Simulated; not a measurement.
# SnBiMg, r2SCAN: a self-consistent calculation at fixed positions

Program: an electronic-structure code (development build), plane waves with its own PAW datasets. The cell is a known structure type with other elements put in, then strained and with its atoms displaced. It was generated, and needn't be a real material.

## Input

Lengths are in Å, energies in eV and positions fractional. Keys for the starting density, mixing and convergence are left out.

```yaml
crystal:
  lattice:
    - [-0.059697, 3.538475, 3.443176]
    - [3.351623, -0.054852, 3.438331]
    - [3.331648, 3.513655, -0.034877]
  atoms:
    - { symbol: Sn, position: [0.013116, 0.050281, 0.974707] }
    - { symbol: Bi, position: [0.234452, 0.255012, 0.244407] }
    - { symbol: Mg, position: [0.514791, 0.492757, 0.470245] }
kpoints:
  mp_grid: { grid: [5, 5, 5], shift: [0.0, 0.5, 0.0] }
magnetization:
  spin_polarized: false
scf:
  occupations: { method: fermi_dirac }
  lower_state_search: "off"
hamiltonian:
  pseudopotentials: { kind: paw }
  xc: r2scan
basis:
  ecutwfc: 500
```

## Result

- Free energy: -20375.0058 eV per cell, -6791.6686 eV per atom (its zero depends on the PAW datasets)
- Energy extrapolated to zero smearing: -20374.9795 eV per cell
- Valence electrons: 39
- k-points at the start of the run: 63
- Spin: not polarised

Electrons near each atom are the smooth valence density's integral over a sphere (radii in Å: Sn 1.40, Bi 1.40, Mg 1.40). The spheres may overlap, only waves up to 11 Å⁻¹ are summed, and the values aren't ionic charges.

| Atom | Electrons |
|---|---|
| Sn 1 | 12.30 |
| Bi 2 | 13.05 |
| Mg 3 | 8.84 |

Long-wave Fourier components of the smooth valence density, as its integral over the cell times exp(-iG·r), in electrons:

| h k l | d, Å | Re | Im |
|---|---|---|---|
| 1 0 0 | 4.029 | 3.17 | -10.3 |
| 0 1 0 | 4.019 | 1.34 | -13.7 |
| 0 0 1 | 3.990 | 2.52 | -10.1 |
| 1 1 1 | 3.936 | 0.88 | 6.58 |
| 1 0 1 | 3.553 | 7.56 | 0.18 |
| 1 1 0 | 3.458 | 6.77 | -4.48 |
| 0 1 1 | 3.371 | 7.11 | 0.29 |
| 0 1 -1 | 2.489 | 18.7 | -4.43 |
| 1 -1 0 | 2.474 | 19.1 | 1.46 |
| 2 1 1 | 2.467 | 18.8 | -0.59 |
| 1 0 -1 | 2.428 | 18.5 | -2.96 |
| 1 1 2 | 2.417 | 18.5 | 2.34 |
| 1 2 1 | 2.400 | 17.7 | -1.83 |
| 1 -1 1 | 2.143 | 0.10 | -2.90 |

This state isn't known to be the ground state.
